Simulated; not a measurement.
# Cs2Co2Br6, a composed functional: a self-consistent calculation at fixed positions

Program: an electronic-structure code (development build), plane waves with its own PAW datasets. The cell is a known structure type with other elements put in, at an estimated volume. It was generated, and needn't be a real material.

## Input

Lengths are in Å, energies in eV and positions fractional. Keys for the starting density, mixing and convergence are left out.

```yaml
crystal:
  lattice:
    - [7.488045, 0.0, 0.0]
    - [-3.744023, 6.484839, 0.0]
    - [0.0, 0.0, 6.271143]
  atoms:
    - { symbol: Cs, position: [0.3333, 0.6667, 0.75] }
    - { symbol: Cs, position: [0.6666, 0.3333, 0.25] }
    - { symbol: Co, position: [0.0, 0.0, 0.0] }
    - { symbol: Co, position: [0.0, 0.0, 0.5] }
    - { symbol: Br, position: [0.1545, 0.8455, 0.25] }
    - { symbol: Br, position: [0.309, 0.1545, 0.75] }
    - { symbol: Br, position: [0.1545, 0.309, 0.25] }
    - { symbol: Br, position: [0.8455, 0.1545, 0.75] }
    - { symbol: Br, position: [0.691, 0.8455, 0.25] }
    - { symbol: Br, position: [0.8455, 0.691, 0.75] }
kpoints:
  mp_grid: { grid: [3, 3, 3], shift: [0.0, 0.0, 0.0] }
magnetization:
  spin_polarized: false
scf:
  occupations: { method: fermi_dirac, width: 0.1471 }
  lower_state_search: "off"
hamiltonian:
  pseudopotentials: { kind: paw }
  xc: { exchange: rpw86, correlation: lda }
basis:
  ecutwfc: 420
```

## Result

- Free energy: -39095.4304 eV per cell, -3909.5430 eV per atom (its zero depends on the PAW datasets)
- Energy extrapolated to zero smearing: -39095.1271 eV per cell
- Valence electrons: 94
- k-points at the start of the run: 8
- Spin: not polarised

Electrons near each atom are the smooth valence density's integral over a sphere (radii in Å: Cs 1.40, Co 1.39, Br 1.40). The spheres may overlap, only waves up to 11 Å⁻¹ are summed, and the values aren't ionic charges.

| Atom | Electrons |
|---|---|
| Cs 1 | 6.67 |
| Cs 2 | 6.67 |
| Co 3 | 16.37 |
| Co 4 | 16.37 |
| Br 5 | 6.14 |
| Br 6 | 6.14 |
| Br 7 | 6.14 |
| Br 8 | 6.14 |
| Br 9 | 6.14 |
| Br 10 | 6.14 |

Long-wave Fourier components of the smooth valence density, as its integral over the cell times exp(-iG·r), in electrons:

| h k l | d, Å | Re | Im |
|---|---|---|---|
| 0 1 0 | 6.485 | 33.5 | 0.00 |
| 1 0 0 | 6.485 | 33.5 | 0.00 |
| 1 -1 0 | 6.485 | 33.5 | 0.00 |
| 0 1 1 | 4.508 | -2.27 | 0.00 |
| 0 1 -1 | 4.508 | 2.27 | 0.00 |
| 1 0 1 | 4.508 | 2.27 | 0.00 |
| 1 0 -1 | 4.508 | -2.27 | 0.00 |
| 1 -1 1 | 4.508 | -2.27 | 0.00 |
| 1 -1 -1 | 4.508 | 2.27 | 0.00 |
| 1 1 0 | 3.744 | 28.4 | 0.00 |
| 1 -2 0 | 3.744 | 28.4 | 0.00 |
| 2 -1 0 | 3.744 | 28.4 | 0.01 |
| 0 2 0 | 3.242 | 13.0 | 0.00 |
| 2 0 0 | 3.242 | 13.0 | 0.00 |

This state isn't known to be the ground state.
